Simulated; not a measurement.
# F6KTePr2, PBE: a self-consistent calculation at fixed positions

Program: an electronic-structure code (development build), plane waves with its own PAW datasets. The cell is a known structure type with other elements put in, then strained and with its atoms displaced. It was generated, and needn't be a real material.

## Input

Lengths are in Å, energies in eV and positions fractional. Keys for the starting density, mixing and convergence are left out.

```yaml
crystal:
  lattice:
    - [0.005568, 4.421966, 4.449093]
    - [4.445915, -0.002164, 4.456825]
    - [4.453164, 4.436947, -0.009414]
  atoms:
    - { symbol: F, position: [0.826099, 0.180915, 0.239505] }
    - { symbol: F, position: [0.185902, 0.798567, 0.237172] }
    - { symbol: F, position: [0.252925, 0.797226, 0.795401] }
    - { symbol: F, position: [0.77233, 0.199326, 0.772755] }
    - { symbol: F, position: [0.231223, 0.175931, 0.801816] }
    - { symbol: F, position: [0.752116, 0.797496, 0.236546] }
    - { symbol: K, position: [0.517462, 0.510675, 0.449258] }
    - { symbol: Te, position: [0.986526, 0.021192, 0.019443] }
    - { symbol: Pr, position: [0.243554, 0.262462, 0.247061] }
    - { symbol: Pr, position: [0.760757, 0.758687, 0.759939] }
kpoints:
  mp_grid: { grid: [4, 4, 4], shift: [0.0, 0.0, 0.0] }
magnetization:
  spin_polarized: false
scf:
  occupations: { method: fermi_dirac }
  lower_state_search: "off"
hamiltonian:
  pseudopotentials: { kind: paw }
  xc: pbe
basis:
  ecutwfc: 420
```

## Result

- Free energy: -27230.0551 eV per cell, -2723.0055 eV per atom (its zero depends on the PAW datasets)
- Energy extrapolated to zero smearing: -27229.3820 eV per cell
- Valence electrons: 93
- k-points at the start of the run: 36
- Spin: not polarised

Electrons near each atom are the smooth valence density's integral over a sphere (radii in Å: F 0.96, K 1.40, Te 1.40, Pr 1.40). The spheres may overlap, only waves up to 11 Å⁻¹ are summed, and the values aren't ionic charges.

| Atom | Electrons |
|---|---|
| F 1 | 6.93 |
| F 2 | 6.82 |
| F 3 | 6.74 |
| F 4 | 6.73 |
| F 5 | 6.84 |
| F 6 | 6.75 |
| K 7 | 7.98 |
| Te 8 | 15.82 |
| Pr 9 | 10.47 |
| Pr 10 | 10.45 |

Long-wave Fourier components of the smooth valence density, as its integral over the cell times exp(-iG·r), in electrons:

| h k l | d, Å | Re | Im |
|---|---|---|---|
| 0 0 1 | 5.145 | 13.0 | -4.29 |
| 0 1 0 | 5.134 | 18.5 | -0.47 |
| 1 1 1 | 5.130 | 11.8 | -3.85 |
| 1 0 0 | 5.122 | 13.7 | 1.70 |
| 1 1 0 | 4.458 | 14.9 | -2.38 |
| 0 1 1 | 4.447 | 14.8 | -0.13 |
| 1 0 1 | 4.431 | 14.0 | -4.65 |
| 1 0 -1 | 3.149 | 16.6 | 1.23 |
| 0 1 -1 | 3.148 | 18.0 | -3.01 |
| 1 2 1 | 3.148 | 19.6 | -2.15 |
| 1 1 2 | 3.143 | 17.0 | -0.03 |
| 2 1 1 | 3.136 | 15.4 | -10.8 |
| 1 -1 0 | 3.134 | 19.1 | 3.87 |
| 1 1 -1 | 2.690 | 0.38 | 1.28 |

This state isn't known to be the ground state.
